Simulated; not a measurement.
# LaIr3B2, PBE: a self-consistent calculation at fixed positions

Program: an electronic-structure code (development build), plane waves with its own PAW datasets. The cell matches entry 1510723 of the Crystallography Open Database, at 1.034 times its volume per atom.

## Input

Lengths are in Å, energies in eV and positions fractional. Keys for the starting density, mixing and convergence are left out.

```yaml
crystal:
  lattice:
    - [5.605104, 0.0, 0.0]
    - [-2.802552, 4.854164, 0.0]
    - [0.0, 0.0, 3.150912]
  atoms:
    - { symbol: La, position: [0.0, 0.0, 0.0] }
    - { symbol: Ir, position: [0.5, 0.0, 0.5] }
    - { symbol: Ir, position: [0.5, 0.5, 0.5] }
    - { symbol: Ir, position: [0.0, 0.5, 0.5] }
    - { symbol: B, position: [0.3333, 0.6667, 0.0] }
    - { symbol: B, position: [0.6666, 0.3333, 0.0] }
kpoints:
  mp_grid: { grid: [4, 4, 6], shift: [0.0, 0.0, 0.5] }
magnetization:
  spin_polarized: false
scf:
  occupations: { method: fermi_dirac }
  lower_state_search: "off"
hamiltonian:
  pseudopotentials: { kind: paw }
  xc: pbe
basis:
  ecutwfc: 420
```

## Result

- Free energy: -42371.6907 eV per cell, -7061.9485 eV per atom (its zero depends on the PAW datasets)
- Energy extrapolated to zero smearing: -42371.6587 eV per cell
- Valence electrons: 68
- k-points at the start of the run: 21
- Spin: not polarised

Electrons near each atom are the smooth valence density's integral over a sphere (radii in Å: La 1.40, Ir 1.40, B 1.15). The spheres may overlap, only waves up to 11 Å⁻¹ are summed, and the values aren't ionic charges.

| Atom | Electrons |
|---|---|
| La 1 | 8.34 |
| Ir 2 | 16.20 |
| Ir 3 | 16.20 |
| Ir 4 | 16.20 |
| B 5 | 3.02 |
| B 6 | 3.02 |

Long-wave Fourier components of the smooth valence density, as its integral over the cell times exp(-iG·r), in electrons:

| h k l | d, Å | Re | Im |
|---|---|---|---|
| 0 1 0 | 4.854 | -8.68 | 0.00 |
| 1 0 0 | 4.854 | -8.68 | 0.00 |
| 1 -1 0 | 4.854 | -8.68 | 0.00 |
| 0 0 1 | 3.151 | -23.9 | 0.00 |
| 1 1 0 | 2.803 | -3.57 | 0.00 |
| 1 -2 0 | 2.803 | -3.57 | 0.00 |
| 2 -1 0 | 2.803 | -3.57 | 0.00 |
| 0 1 1 | 2.643 | 10.7 | 0.00 |
| 0 1 -1 | 2.643 | 10.7 | 0.00 |
| 1 0 1 | 2.643 | 10.7 | 0.00 |
| 1 0 -1 | 2.643 | 10.7 | 0.00 |
| 1 -1 1 | 2.643 | 10.7 | 0.00 |
| 1 -1 -1 | 2.643 | 10.7 | 0.00 |
| 0 2 0 | 2.427 | 24.8 | 0.00 |

This state isn't known to be the ground state.
